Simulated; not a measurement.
# Eu3Ga3Ni4, revPBE: a self-consistent calculation at fixed positions

Program: an electronic-structure code (development build), plane waves with its own PAW datasets. The cell is a crystal's, with a point defect. It was generated, and needn't be a real material.

## Input

Lengths are in Å, energies in eV and positions fractional. Keys for the starting density, mixing and convergence are left out.

```yaml
crystal:
  lattice:
    - [-3.750197, 3.692987, 3.718863]
    - [3.736155, -3.692472, 3.704306]
    - [3.730789, 3.673064, -3.718348]
  atoms:
    - { symbol: Eu, position: [0.992854, 0.495015, 0.481497] }
    - { symbol: Eu, position: [0.494832, 0.995631, 0.498046] }
    - { symbol: Eu, position: [0.501346, 0.499394, 0.00957] }
    - { symbol: Ga, position: [0.417972, 0.99945, 0.993926] }
    - { symbol: Ga, position: [0.991349, 0.008511, 0.420545] }
    - { symbol: Ga, position: [0.004812, 0.425382, 0.008742] }
    - { symbol: Ni, position: [0.225266, 0.223562, 0.230092] }
    - { symbol: Ni, position: [0.7435, 0.994906, 0.988896] }
    - { symbol: Ni, position: [0.989044, 0.983945, 0.751333] }
    - { symbol: Ni, position: [0.999293, 0.757128, 0.000852] }
kpoints:
  mp_grid: { grid: [4, 4, 4], shift: [0.5, 0.5, 0.5] }
magnetization:
  spin_polarized: false
scf:
  occupations: { method: fermi_dirac, width: 0.0197 }
  lower_state_search: "off"
hamiltonian:
  pseudopotentials: { kind: paw }
  xc: revpbe
basis:
  ecutwfc: 420
```

## Result

- Free energy: -61038.4572 eV per cell, -6103.8457 eV per atom (its zero depends on the PAW datasets)
- Energy extrapolated to zero smearing: -61038.4032 eV per cell
- Valence electrons: 162
- k-points at the start of the run: 32
- Spin: not polarised

Electrons near each atom are the smooth valence density's integral over a sphere (radii in Å: Eu 1.40, Ga 1.40, Ni 1.38). The spheres may overlap, only waves up to 11 Å⁻¹ are summed, and the values aren't ionic charges.

| Atom | Electrons |
|---|---|
| Eu 1 | 14.78 |
| Eu 2 | 14.77 |
| Eu 3 | 14.76 |
| Ga 4 | 12.35 |
| Ga 5 | 12.27 |
| Ga 6 | 12.29 |
| Ni 7 | 17.56 |
| Ni 8 | 17.79 |
| Ni 9 | 17.71 |
| Ni 10 | 17.74 |

Long-wave Fourier components of the smooth valence density, as its integral over the cell times exp(-iG·r), in electrons:

| h k l | d, Å | Re | Im |
|---|---|---|---|
| 1 0 -1 | 5.274 | 11.8 | 1.21 |
| 1 -1 0 | 5.258 | 11.1 | -0.01 |
| 0 1 0 | 5.254 | 34.9 | -3.40 |
| 0 0 1 | 5.230 | 33.9 | -7.00 |
| 1 0 0 | 5.229 | 33.6 | -3.62 |
| 0 1 -1 | 5.228 | 13.3 | -2.22 |
| 1 -1 -1 | 3.733 | 9.78 | 2.68 |
| 1 1 -1 | 3.712 | 13.1 | -3.36 |
| 1 -1 1 | 3.683 | 9.90 | -4.76 |
| 2 -1 -1 | 3.048 | -20.2 | -13.3 |
| 1 -2 0 | 3.040 | -1.00 | 13.8 |
| 1 0 -2 | 3.037 | -1.10 | 12.8 |
| 2 0 -1 | 3.036 | 0.34 | -15.8 |
| 1 1 -2 | 3.030 | -19.3 | 11.8 |

This state isn't known to be the ground state.
